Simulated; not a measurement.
# Si4, LDA: a self-consistent calculation at fixed positions

Program: an electronic-structure code (development build), plane waves with its own PAW datasets. The cell is a known structure type with other elements put in, then strained and with its atoms displaced. It was generated, and needn't be a real material.

## Input

Lengths are in Å, energies in eV and positions fractional. Keys for the starting density, mixing and convergence are left out.

```yaml
crystal:
  lattice:
    - [7.282106, 0.00879, -0.007488]
    - [0.009069, 7.529813, -0.01951]
    - [-0.003942, -0.009954, 3.848793]
  atoms:
    - { symbol: Si, position: [0.243267, 0.029426, 0.095028] }
    - { symbol: Si, position: [0.234235, 0.526933, 0.959398] }
    - { symbol: Si, position: [0.760486, 0.952786, 0.956308] }
    - { symbol: Si, position: [0.749491, 0.464867, 0.055382] }
kpoints:
  mp_grid: { grid: [3, 3, 5], shift: [0.0, 0.5, 0.5] }
magnetization:
  spin_polarized: false
scf:
  occupations: { method: fermi_dirac }
  lower_state_search: "off"
hamiltonian:
  pseudopotentials: { kind: paw }
  xc: lda
basis:
  ecutwfc: 420
```

## Result

- Free energy: -2421.4511 eV per cell, -605.3628 eV per atom (its zero depends on the PAW datasets)
- Energy extrapolated to zero smearing: -2421.3391 eV per cell
- Valence electrons: 16
- k-points at the start of the run: 23
- Spin: not polarised

Electrons near each atom are the smooth valence density's integral over a sphere (radii in Å: Si 1.40). The spheres may overlap, only waves up to 11 Å⁻¹ are summed, and the values aren't ionic charges.

| Atom | Electrons |
|---|---|
| Si 1 | 2.45 |
| Si 2 | 2.46 |
| Si 3 | 2.45 |
| Si 4 | 2.46 |

Long-wave Fourier components of the smooth valence density, as its integral over the cell times exp(-iG·r), in electrons:

| h k l | d, Å | Re | Im |
|---|---|---|---|
| 0 1 0 | 7.530 | -0.08 | 0.19 |
| 1 0 0 | 7.282 | 0.65 | 0.01 |
| 1 1 0 | 5.241 | -0.20 | 0.01 |
| 1 -1 0 | 5.228 | 0.25 | -0.13 |
| 0 0 1 | 3.849 | 5.99 | -0.61 |
| 0 2 0 | 3.765 | 5.59 | 0.45 |
| 2 0 0 | 3.641 | -5.65 | -0.22 |
| 0 1 -1 | 3.434 | 0.21 | 0.39 |
| 0 1 1 | 3.420 | -0.57 | -0.15 |
| 1 0 -1 | 3.406 | 0.56 | 0.12 |
| 1 0 1 | 3.400 | -0.04 | 0.17 |
| 1 2 0 | 3.348 | -1.78 | -0.18 |
| 1 -2 0 | 3.341 | 2.25 | -0.16 |
| 2 1 0 | 3.281 | -0.01 | 0.21 |

This state isn't known to be the ground state.
